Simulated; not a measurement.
# FeF3Rb, PBE +U: a self-consistent calculation at fixed positions

Program: an electronic-structure code (development build), plane waves with its own PAW datasets. The cell is a known structure type with other elements put in, at an estimated volume. It was generated, and needn't be a real material.

## Input

Lengths are in Å, energies in eV and positions fractional. Keys for the starting density, mixing and convergence are left out.

```yaml
crystal:
  lattice:
    - [4.12127661, 0.0, 0.0]
    - [0.0, 4.12127661, 0.0]
    - [0.0, 0.0, 4.12127661]
  atoms:
    - { symbol: Fe, position: [0.0, 0.0, 0.0], spin: 4.0 }
    - { symbol: F, position: [0.5, 0.0, 0.0] }
    - { symbol: F, position: [0.0, 0.5, 0.0] }
    - { symbol: F, position: [0.0, 0.0, 0.5] }
    - { symbol: Rb, position: [0.5, 0.5, 0.5] }
kpoints:
  mp_grid: { grid: [5, 5, 5], shift: [0.5, 0.5, 0.5] }
magnetization:
  spin_polarized: true
scf:
  occupations: { method: fermi_dirac }
hamiltonian:
  pseudopotentials: { kind: paw }
  xc: pbe
  hubbard:
    projectors: all-electron-ortho-atomic
    sites: [{ species: Fe, l: d, u_eff: 3.01 }]
basis:
  ecutwfc: 420
```

## Result

- Free energy: -10175.3943 eV per cell, -2035.0789 eV per atom (its zero depends on the PAW datasets)
- Energy extrapolated to zero smearing: -10175.3943 eV per cell
- Valence electrons: 46
- k-points at the start of the run: 63 (the crystal's symmetry wasn't imposed)
- Spin: collinear
- Total spin moment of the cell: about 4.0 μB

Electrons near each atom are the smooth valence density's integral over a sphere (radii in Å: Fe 1.40, F 0.96, Rb 1.40). The spheres may overlap, only waves up to 11 Å⁻¹ are summed, and the values aren't ionic charges. The spin moments are the program's own, from other spheres that don't overlap.

| Atom | Electrons | Spin moment, μB |
|---|---|---|
| Fe 1 | 15.43 | 3.45 |
| F 2 | 6.74 | 0.07 |
| F 3 | 6.74 | 0.07 |
| F 4 | 6.74 | 0.06 |
| Rb 5 | 7.50 | 0.00 |

Eigenvalues of the Hubbard occupation matrices (spin up; spin down):

- Fe 1 3d: 1.00 1.00 1.00 1.00 1.00; 0.03 0.04 0.08 0.09 0.99

Long-wave Fourier components of the smooth valence density, as its integral over the cell times exp(-iG·r), in electrons:

| h k l | d, Å | Re | Im |
|---|---|---|---|
| 0 0 1 | 4.121 | 13.4 | 0.00 |
| 0 1 0 | 4.121 | 13.4 | 0.00 |
| 1 0 0 | 4.121 | 13.4 | 0.00 |
| 0 1 1 | 2.914 | 9.69 | 0.00 |
| 0 1 -1 | 2.914 | 9.69 | 0.00 |
| 1 0 1 | 2.914 | 9.69 | 0.00 |
| 1 0 -1 | 2.914 | 9.69 | 0.00 |
| 1 1 0 | 2.914 | 9.82 | 0.00 |
| 1 -1 0 | 2.914 | 9.62 | 0.00 |
| 1 1 1 | 2.379 | -7.17 | 0.00 |
| 1 1 -1 | 2.379 | -7.17 | 0.00 |
| 1 -1 1 | 2.379 | -7.30 | 0.00 |
| 1 -1 -1 | 2.379 | -7.30 | 0.00 |
| 0 0 2 | 2.061 | 23.0 | 0.00 |

This state isn't known to be the ground state.
